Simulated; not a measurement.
# Ca15O16, PBE: a self-consistent calculation at fixed positions

Program: an electronic-structure code (development build), plane waves with its own PAW datasets. The cell is a crystal's, with a point defect. It was generated, and needn't be a real material.

## Input

Lengths are in Å, energies in eV and positions fractional. Keys for the starting density, mixing and convergence are left out.

```yaml
crystal:
  lattice:
    - [-4.77896783, 4.77896783, 4.77896783]
    - [4.77896783, -4.77896783, 4.77896783]
    - [4.77896783, 4.77896783, -4.77896783]
  atoms:
    - { symbol: Ca, position: [0.0, 0.25, 0.75] }
    - { symbol: Ca, position: [0.0, 0.5, 0.5] }
    - { symbol: Ca, position: [0.0, 0.75, 0.25] }
    - { symbol: Ca, position: [0.25, 0.0, 0.75] }
    - { symbol: Ca, position: [0.25, 0.25, 0.5] }
    - { symbol: Ca, position: [0.25, 0.5, 0.25] }
    - { symbol: Ca, position: [0.25, 0.75, 0.0] }
    - { symbol: Ca, position: [0.5, 0.0, 0.5] }
    - { symbol: Ca, position: [0.5, 0.25, 0.25] }
    - { symbol: Ca, position: [0.5, 0.5, 0.0] }
    - { symbol: Ca, position: [0.5, 0.75, 0.75] }
    - { symbol: Ca, position: [0.75, 0.0, 0.25] }
    - { symbol: Ca, position: [0.75, 0.25, 0.0] }
    - { symbol: Ca, position: [0.75, 0.5, 0.75] }
    - { symbol: Ca, position: [0.75, 0.75, 0.5] }
    - { symbol: O, position: [0.5, 0.5, 0.5] }
    - { symbol: O, position: [0.5, 0.75, 0.25] }
    - { symbol: O, position: [0.5, 0.0, 0.0] }
    - { symbol: O, position: [0.5, 0.25, 0.75] }
    - { symbol: O, position: [0.75, 0.5, 0.25] }
    - { symbol: O, position: [0.75, 0.75, 0.0], spin: 0.3333 }
    - { symbol: O, position: [0.75, 0.0, 0.75], spin: 0.3333 }
    - { symbol: O, position: [0.75, 0.25, 0.5] }
    - { symbol: O, position: [0.0, 0.5, 0.0] }
    - { symbol: O, position: [0.0, 0.75, 0.75], spin: 0.3333 }
    - { symbol: O, position: [0.0, 0.0, 0.5] }
    - { symbol: O, position: [0.0, 0.25, 0.25], spin: 0.3333 }
    - { symbol: O, position: [0.25, 0.5, 0.75] }
    - { symbol: O, position: [0.25, 0.75, 0.5] }
    - { symbol: O, position: [0.25, 0.0, 0.25], spin: 0.3333 }
    - { symbol: O, position: [0.25, 0.25, 0.0], spin: 0.3333 }
kpoints:
  mp_grid: { grid: [3, 3, 3], shift: [0.0, 0.0, 0.0] }
magnetization:
  spin_polarized: true
scf:
  occupations: { method: gaussian, width: 0.0159 }
hamiltonian:
  pseudopotentials: { kind: paw }
  xc: pbe
basis:
  ecutwfc: 420
```

## Result

- Free energy: -36377.6848 eV per cell, -1173.4737 eV per atom (its zero depends on the PAW datasets)
- Energy extrapolated to zero smearing: -36377.6833 eV per cell
- Valence electrons: 246
- k-points at the start of the run: 4
- Spin: collinear

Electrons near each atom are the smooth valence density's integral over a sphere (radii in Å: Ca 1.40, O 0.95). The spheres may overlap, only waves up to 11 Å⁻¹ are summed, and the values aren't ionic charges. The spin moments are the program's own, from other spheres that don't overlap.

| Atom | Electrons | Spin moment, μB |
|---|---|---|
| Ca 1 | 8.68 | 0.00 |
| Ca 2 | 8.70 | 0.00 |
| Ca 3 | 8.68 | 0.00 |
| Ca 4 | 8.68 | 0.00 |
| Ca 5 | 8.68 | 0.00 |
| Ca 6 | 8.68 | 0.00 |
| Ca 7 | 8.68 | 0.00 |
| Ca 8 | 8.70 | 0.00 |
| Ca 9 | 8.68 | 0.00 |
| Ca 10 | 8.70 | 0.00 |
| Ca 11 | 8.68 | 0.00 |
| Ca 12 | 8.68 | 0.00 |
| Ca 13 | 8.68 | 0.00 |
| Ca 14 | 8.68 | 0.00 |
| Ca 15 | 8.68 | 0.00 |
| O 16 | 5.67 | 0.01 |
| O 17 | 5.67 | 0.03 |
| O 18 | 5.67 | 0.01 |
| O 19 | 5.67 | 0.03 |
| O 20 | 5.67 | 0.03 |
| O 21 | 5.58 | 0.28 |
| O 22 | 5.58 | 0.28 |
| O 23 | 5.67 | 0.03 |
| O 24 | 5.67 | 0.01 |
| O 25 | 5.58 | 0.28 |
| O 26 | 5.67 | 0.01 |
| O 27 | 5.58 | 0.28 |
| O 28 | 5.67 | 0.03 |
| O 29 | 5.67 | 0.03 |
| O 30 | 5.58 | 0.28 |
| O 31 | 5.58 | 0.28 |

Long-wave Fourier components of the smooth valence density, as the integral over the cell of the density times exp(-iG·r), in electrons:

| h k l | d, Å | Re | Im |
|---|---|---|---|
| 0 0 1 | 6.758 | -8.54 | 0.00 |
| 0 1 0 | 6.758 | -8.54 | 0.00 |
| 0 1 -1 | 6.758 | -8.54 | 0.00 |
| 1 0 0 | 6.758 | -8.54 | 0.00 |
| 1 0 -1 | 6.758 | -8.54 | 0.00 |
| 1 -1 0 | 6.758 | -8.54 | 0.00 |
| 1 1 -1 | 4.779 | -7.63 | 0.00 |
| 1 -1 1 | 4.779 | -7.63 | 0.00 |
| 1 -1 -1 | 4.779 | -7.63 | 0.00 |
| 0 1 1 | 3.902 | -6.70 | 0.00 |
| 0 1 -2 | 3.902 | -6.70 | 0.00 |
| 0 2 -1 | 3.902 | -6.70 | 0.00 |
| 1 0 1 | 3.902 | -6.70 | 0.00 |
| 1 0 -2 | 3.902 | -6.70 | 0.00 |

This state isn't known to be the ground state.
